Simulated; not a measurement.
# Pt2Nb, PBE with spin-orbit coupling: a self-consistent calculation at fixed positions

Program: an electronic-structure code (development build), plane waves with its own PAW datasets. The cell is a known structure type with other elements put in, at an estimated volume. It was generated, and needn't be a real material.

## Input

Lengths are in Å, energies in eV and positions fractional. Keys for the starting density, mixing and convergence are left out.

```yaml
crystal:
  lattice:
    - [0.0, 0.0, 3.940772]
    - [2.766946, 0.0, 0.0]
    - [1.383473, 4.15092, -1.970386]
  atoms:
    - { symbol: Pt, position: [0.353, 0.647, 0.706] }
    - { symbol: Pt, position: [0.647, 0.353, 0.294] }
    - { symbol: Nb, position: [0.0, 0.0, 0.0] }
kpoints:
  mp_grid: { grid: [5, 7, 4], shift: [0.0, 0.5, 0.5] }
magnetization:
  noncollinear: true
  spin_orbit: true
scf:
  occupations: { method: fermi_dirac }
hamiltonian:
  pseudopotentials: { kind: paw_fr }
  xc: pbe
basis:
  ecutwfc: 420
```

## Result

- Free energy: -29669.8243 eV per cell, -9889.9414 eV per atom (its zero depends on the PAW datasets)
- Energy extrapolated to zero smearing: -29669.7995 eV per cell
- Valence electrons: 49
- k-points at the start of the run: 70
- Spin: spinor wavefunctions, with every site's spin moment under 0.01 μB

Electrons near each atom are the smooth valence density's integral over a sphere (radii in Å: Pt 1.40, Nb 1.40). The spheres may overlap, only waves up to 11 Å⁻¹ are summed, and the values aren't ionic charges.

| Atom | Electrons |
|---|---|
| Pt 1 | 17.34 |
| Pt 2 | 17.34 |
| Nb 3 | 11.69 |

Long-wave Fourier components of the smooth valence density, as its integral over the cell times exp(-iG·r), in electrons:

| h k l | d, Å | Re | Im |
|---|---|---|---|
| 0 0 1 | 4.151 | 1.61 | 0.00 |
| 1 0 0 | 3.560 | -6.98 | 0.00 |
| 1 0 -1 | 3.560 | -6.98 | 0.00 |
| 0 1 0 | 2.625 | -5.65 | 0.00 |
| 0 1 1 | 2.625 | -5.65 | 0.00 |
| 1 0 1 | 2.265 | 19.0 | 0.00 |
| 1 0 -2 | 2.265 | 19.0 | 0.00 |
| 1 1 0 | 2.264 | 20.1 | 0.00 |
| 1 -1 -1 | 2.264 | 20.1 | 0.00 |
| 0 0 2 | 2.075 | -7.56 | 0.00 |
| 1 1 1 | 1.988 | 0.24 | 0.00 |
| 1 1 -1 | 1.988 | 0.24 | 0.00 |
| 1 -1 0 | 1.988 | 0.24 | 0.00 |
| 1 -1 -2 | 1.988 | 0.24 | 0.00 |

This state isn't known to be the ground state.
